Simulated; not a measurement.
# I4P2, r2SCAN: a self-consistent calculation at fixed positions

Program: an electronic-structure code (development build), plane waves with its own PAW datasets. The cell is a crystal's, with a point defect. It was generated, and needn't be a real material.

## Input

Lengths are in Å, energies in eV and positions fractional. Keys for the starting density, mixing and convergence are left out.

```yaml
crystal:
  lattice:
    - [4.415839, 0.015883, -0.031745]
    - [1.021736, 7.036263, -0.029022]
    - [1.976018, 0.891097, 6.952892]
  atoms:
    - { symbol: I, position: [0.579307, 0.189777, 0.961986] }
    - { symbol: P, position: [0.379351, 0.862704, 0.059309] }
    - { symbol: I, position: [0.444767, 0.20934, 0.675952] }
    - { symbol: I, position: [0.555418, 0.787531, 0.318636] }
    - { symbol: I, position: [0.135129, 0.316959, 0.193889] }
    - { symbol: P, position: [0.840221, 0.692421, 0.796571] }
kpoints:
  mp_grid: { grid: [4, 3, 3], shift: [0.0, 0.5, 0.5] }
magnetization:
  spin_polarized: false
scf:
  occupations: { method: gaussian, width: 0.0238 }
  lower_state_search: "off"
hamiltonian:
  pseudopotentials: { kind: paw }
  xc: r2scan
basis:
  ecutwfc: 500
```

## Result

- Free energy: -31620.7716 eV per cell, -5270.1286 eV per atom (its zero depends on the PAW datasets)
- Energy extrapolated to zero smearing: -31620.7715 eV per cell
- Valence electrons: 78
- k-points at the start of the run: 19
- Spin: not polarised

Electrons near each atom are the smooth valence density's integral over a sphere (radii in Å: I 1.40, P 1.39). The spheres may overlap, only waves up to 11 Å⁻¹ are summed, and the values aren't ionic charges.

| Atom | Electrons |
|---|---|
| I 1 | 15.52 |
| P 2 | 4.61 |
| I 3 | 15.32 |
| I 4 | 15.25 |
| I 5 | 15.26 |
| P 6 | 3.88 |

Long-wave Fourier components of the smooth valence density, as its integral over the cell times exp(-iG·r), in electrons:

| h k l | d, Å | Re | Im |
|---|---|---|---|
| 0 1 0 | 6.979 | 7.90 | -20.5 |
| 0 0 1 | 6.970 | 11.8 | -8.33 |
| 0 1 1 | 5.266 | 14.9 | -8.39 |
| 0 1 -1 | 4.654 | -11.1 | -17.1 |
| 1 0 0 | 4.232 | -27.0 | -3.04 |
| 1 0 1 | 4.095 | -4.51 | -6.48 |
| 1 1 1 | 3.847 | -23.0 | 16.4 |
| 1 1 0 | 3.811 | -25.8 | 6.01 |
| 0 2 0 | 3.490 | -37.5 | 1.20 |
| 0 0 2 | 3.485 | -13.1 | -2.91 |
| 1 -1 0 | 3.452 | -2.36 | 1.49 |
| 0 2 1 | 3.286 | 18.0 | 1.36 |
| 1 -1 1 | 3.284 | 23.0 | -7.80 |
| 0 1 2 | 3.283 | -13.1 | 0.72 |

This state isn't known to be the ground state.
